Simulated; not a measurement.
# Fe2K2S4, r2SCAN with spin-orbit coupling: a self-consistent calculation at fixed positions

Program: an electronic-structure code (development build), plane waves with its own PAW datasets. The cell is strained, with displaced atoms. It was generated, and needn't be a real material.

## Input

Lengths are in Å, energies in eV and positions fractional. Keys for the starting density, mixing and convergence are left out.

```yaml
crystal:
  lattice:
    - [3.281416, 5.457771, -0.180828]
    - [3.691959, -5.71441, 0.07206]
    - [2.172094, 0.033722, -4.869029]
  atoms:
    - { symbol: Fe, position: [0.011885, 0.017991, 0.754067], spin: 4, spin_axis: [0.4074, 0.00632, -0.91323] }
    - { symbol: Fe, position: [0.967962, 0.965023, 0.294014], spin: -4, spin_axis: [0.4074, 0.00632, -0.91323] }
    - { symbol: K, position: [0.369574, 0.641121, 0.751576] }
    - { symbol: K, position: [0.647741, 0.387416, 0.249419] }
    - { symbol: S, position: [0.294621, 0.08757, 0.889804] }
    - { symbol: S, position: [0.920143, 0.714879, 0.626521] }
    - { symbol: S, position: [0.711586, 0.934273, 0.142691] }
    - { symbol: S, position: [0.058607, 0.279082, 0.375941] }
kpoints:
  mp_grid: { grid: [4, 3, 4], shift: [0.5, 0.0, 0.5] }
magnetization:
  noncollinear: true
  spin_orbit: true
scf:
  occupations: { method: fermi_dirac }
hamiltonian:
  pseudopotentials: { kind: paw_fr }
  xc: r2scan
basis:
  ecutwfc: 500
```

## Result

- Free energy: -15682.0969 eV per cell, -1960.2621 eV per atom (its zero depends on the PAW datasets)
- Energy extrapolated to zero smearing: -15682.0944 eV per cell
- Valence electrons: 74
- k-points at the start of the run: 48
- Spin: spinor wavefunctions
- Total spin moment of the cell: about (0.0, 0.0, 0.0) μB

Electrons near each atom are the smooth valence density's integral over a sphere (radii in Å: Fe 1.40, K 1.40, S 1.32). The spheres may overlap, only waves up to 11 Å⁻¹ are summed, and the values aren't ionic charges. The spin moments are the program's own, under a smooth weight round each atom that overlaps its neighbours', so an atom can show some of a neighbour's spin and they needn't add up to the total.

| Atom | Electrons | Spin moment (x, y, z), μB |
|---|---|---|
| Fe 1 | 16.26 | 1.18, 0.02, -2.65 |
| Fe 2 | 16.66 | -1.12, -0.02, 2.52 |
| K 3 | 7.84 | 0.00, 0.00, 0.00 |
| K 4 | 7.84 | 0.00, 0.00, 0.00 |
| S 5 | 5.60 | 0.06, 0.00, -0.13 |
| S 6 | 5.63 | -0.03, 0.00, 0.07 |
| S 7 | 5.74 | -0.06, 0.00, 0.14 |
| S 8 | 5.50 | -0.02, 0.00, 0.04 |

Long-wave Fourier components of the smooth valence density, as its integral over the cell times exp(-iG·r), in electrons:

| h k l | d, Å | Re | Im |
|---|---|---|---|
| 0 1 0 | 5.703 | 24.6 | 1.78 |
| 1 -1 0 | 5.570 | 31.3 | 0.43 |
| 1 0 0 | 5.296 | 24.7 | 2.86 |
| 0 0 1 | 4.831 | -3.43 | -0.06 |
| 0 1 1 | 4.584 | -5.12 | -0.66 |
| 1 0 1 | 4.519 | 6.67 | -1.63 |
| 1 -1 1 | 3.738 | -5.73 | -0.04 |
| 1 -1 -1 | 3.567 | -0.42 | -0.83 |
| 1 1 1 | 3.373 | 2.93 | -0.19 |
| 1 -2 0 | 3.328 | 29.7 | 0.32 |
| 0 1 -1 | 3.168 | 7.40 | -1.83 |
| 1 1 0 | 3.153 | 25.2 | 1.13 |
| 2 -1 0 | 3.086 | 29.2 | 1.75 |
| 1 0 -1 | 3.042 | -20.3 | -1.41 |

This state isn't known to be the ground state.
